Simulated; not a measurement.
# PbSe4Cu2Hg, r2SCAN: a self-consistent calculation at fixed positions

Program: an electronic-structure code (development build), plane waves with its own PAW datasets. The cell is a known structure type with other elements put in, then strained and with its atoms displaced. It was generated, and needn't be a real material.

## Input

Lengths are in Å, energies in eV and positions fractional. Keys for the starting density, mixing and convergence are left out.

```yaml
crystal:
  lattice:
    - [-0.279136, 6.20214, 0.144854]
    - [6.069355, -0.279136, -0.007648]
    - [2.9026, 2.819626, -5.687768]
  atoms:
    - { symbol: Pb, position: [0.547127, 0.514291, 0.017228] }
    - { symbol: Se, position: [0.405228, 0.361253, 0.696771] }
    - { symbol: Se, position: [0.571595, 0.099161, 0.32607] }
    - { symbol: Se, position: [0.873268, 0.854626, 0.718597] }
    - { symbol: Se, position: [0.093778, 0.599542, 0.29981] }
    - { symbol: Cu, position: [0.730296, 0.21581, 0.520903] }
    - { symbol: Cu, position: [0.286383, 0.789185, 0.470276] }
    - { symbol: Hg, position: [0.030557, 0.038351, 0.939585] }
kpoints:
  mp_grid: { grid: [3, 4, 3], shift: [0.5, 0.0, 0.0] }
magnetization:
  spin_polarized: false
scf:
  occupations: { method: methfessel_paxton, width: 0.0834 }
  lower_state_search: "off"
hamiltonian:
  pseudopotentials: { kind: paw }
  xc: r2scan
basis:
  ecutwfc: 500
```

## Result

- Free energy: -60923.3877 eV per cell, -7615.4235 eV per atom (its zero depends on the PAW datasets)
- Energy extrapolated to zero smearing: -60923.3876 eV per cell
- Valence electrons: 136
- k-points at the start of the run: 19
- Spin: not polarised

Electrons near each atom are the smooth valence density's integral over a sphere (radii in Å: Pb 1.40, Se 1.40, Cu 1.40, Hg 1.40). The spheres may overlap, only waves up to 11 Å⁻¹ are summed, and the values aren't ionic charges.

| Atom | Electrons |
|---|---|
| Pb 1 | 12.07 |
| Se 2 | 15.07 |
| Se 3 | 15.39 |
| Se 4 | 15.23 |
| Se 5 | 14.94 |
| Cu 6 | 18.64 |
| Cu 7 | 18.70 |
| Hg 8 | 18.58 |

Long-wave Fourier components of the smooth valence density, as its integral over the cell times exp(-iG·r), in electrons:

| h k l | d, Å | Re | Im |
|---|---|---|---|
| 0 0 1 | 5.752 | -25.5 | 5.36 |
| 1 0 0 | 5.554 | -2.77 | 0.68 |
| 0 1 0 | 5.356 | 12.9 | -2.82 |
| 0 1 1 | 5.354 | 2.91 | 7.63 |
| 1 0 1 | 5.337 | 6.78 | 6.37 |
| 1 -1 0 | 4.533 | -7.86 | -8.02 |
| 1 1 1 | 4.139 | -6.71 | -10.4 |
| 1 -1 -1 | 3.622 | 54.1 | -50.0 |
| 1 -1 1 | 3.502 | 56.3 | 49.5 |
| 1 1 0 | 3.413 | 38.2 | 33.9 |
| 1 0 -1 | 3.330 | 20.4 | -5.40 |
| 1 1 2 | 3.309 | 53.5 | -41.9 |
| 0 1 -1 | 3.240 | -8.79 | -5.68 |
| 0 1 2 | 3.238 | 2.25 | 9.84 |

This state isn't known to be the ground state.
